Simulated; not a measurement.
# LiCs2F6Ga, PBE: a self-consistent calculation at fixed positions

Program: an electronic-structure code (development build), plane waves with its own PAW datasets. The cell is strained, with displaced atoms. It was generated, and needn't be a real material.

## Input

Lengths are in Å, energies in eV and positions fractional. Keys for the starting density, mixing and convergence are left out.

```yaml
crystal:
  lattice:
    - [3.088632, 5.401397, 0.029623]
    - [-3.139274, 5.430636, 0.001025]
    - [0.023276, 0.014402, 4.952972]
  atoms:
    - { symbol: Li, position: [0.004405, 0.991458, 0.494671] }
    - { symbol: Cs, position: [0.337969, 0.342065, 0.273578] }
    - { symbol: Cs, position: [0.662845, 0.646729, 0.696419] }
    - { symbol: F, position: [0.122399, 0.146997, 0.777047] }
    - { symbol: F, position: [0.746836, 0.123283, 0.72205] }
    - { symbol: F, position: [0.13428, 0.723558, 0.700554] }
    - { symbol: F, position: [0.283391, 0.8242, 0.287706] }
    - { symbol: F, position: [0.836724, 0.86874, 0.247919] }
    - { symbol: F, position: [0.885901, 0.274672, 0.239781] }
    - { symbol: Ga, position: [0.038906, 0.969643, 0.98865] }
kpoints:
  mp_grid: { grid: [4, 4, 4], shift: [0.0, 0.5, 0.0] }
magnetization:
  spin_polarized: false
scf:
  occupations: { method: fermi_dirac }
  lower_state_search: "off"
hamiltonian:
  pseudopotentials: { kind: paw }
  xc: pbe
basis:
  ecutwfc: 420
```

## Result

- Free energy: -20189.5192 eV per cell, -2018.9519 eV per atom (its zero depends on the PAW datasets)
- Energy extrapolated to zero smearing: -20189.5192 eV per cell
- Valence electrons: 76
- k-points at the start of the run: 32
- Spin: not polarised

Electrons near each atom are the smooth valence density's integral over a sphere (radii in Å: Li 1.40, Cs 1.40, F 0.96, Ga 1.40). The spheres may overlap, only waves up to 11 Å⁻¹ are summed, and the values aren't ionic charges.

| Atom | Electrons |
|---|---|
| Li 1 | 5.01 |
| Cs 2 | 6.70 |
| Cs 3 | 6.70 |
| F 4 | 6.76 |
| F 5 | 6.73 |
| F 6 | 6.73 |
| F 7 | 6.72 |
| F 8 | 6.68 |
| F 9 | 6.70 |
| Ga 10 | 12.74 |

Long-wave Fourier components of the smooth valence density, as its integral over the cell times exp(-iG·r), in electrons:

| h k l | d, Å | Re | Im |
|---|---|---|---|
| 0 1 0 | 5.421 | 20.3 | 2.77 |
| 1 1 0 | 5.416 | 23.3 | -0.61 |
| 1 0 0 | 5.377 | 22.7 | -1.97 |
| 0 0 1 | 4.953 | 2.62 | 0.09 |
| 0 1 -1 | 3.666 | 7.99 | -3.94 |
| 1 1 1 | 3.666 | 7.05 | -0.63 |
| 1 0 1 | 3.663 | 7.64 | 0.58 |
| 0 1 1 | 3.647 | 8.33 | -0.75 |
| 1 1 -1 | 3.644 | 3.87 | -4.24 |
| 1 0 -1 | 3.623 | 9.35 | -3.79 |
| 1 2 0 | 3.136 | 8.07 | 4.64 |
| 1 -1 0 | 3.114 | 9.12 | 0.93 |
| 2 1 0 | 3.111 | 9.64 | -5.64 |
| 0 2 0 | 2.710 | -6.63 | 2.27 |

This state isn't known to be the ground state.
